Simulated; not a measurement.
# Ag4Rb4O4, r2SCAN: a self-consistent calculation at fixed positions

Program: an electronic-structure code (development build), plane waves with its own PAW datasets. The cell is a known structure type with other elements put in, at an estimated volume. It was generated, and needn't be a real material.

## Input

Lengths are in Å, energies in eV and positions fractional. Keys for the starting density, mixing and convergence are left out.

```yaml
crystal:
  lattice:
    - [0.0, 0.0, 6.165237]
    - [5.121044, -5.121044, 3.082619]
    - [5.121044, 5.121044, -3.082619]
  atoms:
    - { symbol: Ag, position: [0.397, 0.206, 0.5] }
    - { symbol: Ag, position: [0.397, 0.5, 0.794] }
    - { symbol: Ag, position: [0.103, 0.794, 0.5] }
    - { symbol: Ag, position: [0.103, 0.5, 0.206] }
    - { symbol: Rb, position: [0.749, 0.188, 0.186] }
    - { symbol: Rb, position: [0.063, 0.186, 0.812] }
    - { symbol: Rb, position: [0.751, 0.812, 0.814] }
    - { symbol: Rb, position: [0.437, 0.814, 0.188] }
    - { symbol: O, position: [0.248, 0.193, 0.189] }
    - { symbol: O, position: [0.559, 0.189, 0.807] }
    - { symbol: O, position: [0.252, 0.807, 0.811] }
    - { symbol: O, position: [0.941, 0.811, 0.193] }
kpoints:
  mp_grid: { grid: [4, 3, 3], shift: [0.5, 0.5, 0.5] }
magnetization:
  spin_polarized: false
scf:
  occupations: { method: fermi_dirac }
  lower_state_search: "off"
hamiltonian:
  pseudopotentials: { kind: paw }
  xc: r2scan
basis:
  ecutwfc: 500
```

## Result

- Free energy: -45800.5488 eV per cell, -3816.7124 eV per atom (its zero depends on the PAW datasets)
- Energy extrapolated to zero smearing: -45800.5487 eV per cell
- Valence electrons: 136
- k-points at the start of the run: 18
- Spin: not polarised

Electrons near each atom are the smooth valence density's integral over a sphere (radii in Å: Ag 1.40, Rb 1.40, O 0.95). The spheres may overlap, only waves up to 11 Å⁻¹ are summed, and the values aren't ionic charges.

| Atom | Electrons |
|---|---|
| Ag 1 | 17.96 |
| Ag 2 | 17.96 |
| Ag 3 | 17.96 |
| Ag 4 | 17.96 |
| Rb 5 | 7.48 |
| Rb 6 | 7.48 |
| Rb 7 | 7.48 |
| Rb 8 | 7.48 |
| O 9 | 5.51 |
| O 10 | 5.51 |
| O 11 | 5.51 |
| O 12 | 5.51 |

Long-wave Fourier components of the smooth valence density, as the integral over the cell of the density times exp(-iG·r), in electrons:

| h k l | d, Å | Re | Im |
|---|---|---|---|
| 0 0 1 | 7.242 | -5.10 | 0.00 |
| 0 1 0 | 7.242 | -5.10 | 0.00 |
| 1 1 -1 | 5.282 | 0.00 | -38.8 |
| 1 0 0 | 5.282 | 0.00 | -38.8 |
| 1 0 -1 | 5.282 | 0.00 | 38.8 |
| 1 1 0 | 5.282 | 0.00 | 38.8 |
| 0 1 1 | 5.121 | -10.9 | 0.00 |
| 0 1 -1 | 5.121 | -10.9 | 0.00 |
| 1 0 -2 | 3.677 | 0.00 | 9.02 |
| 1 1 1 | 3.677 | 0.00 | 9.02 |
| 1 2 0 | 3.677 | 0.00 | 9.33 |
| 1 -1 -1 | 3.677 | 0.00 | 9.33 |
| 1 0 1 | 3.677 | 0.00 | -9.33 |
| 1 1 -2 | 3.677 | 0.00 | -9.33 |

This state isn't known to be the ground state.
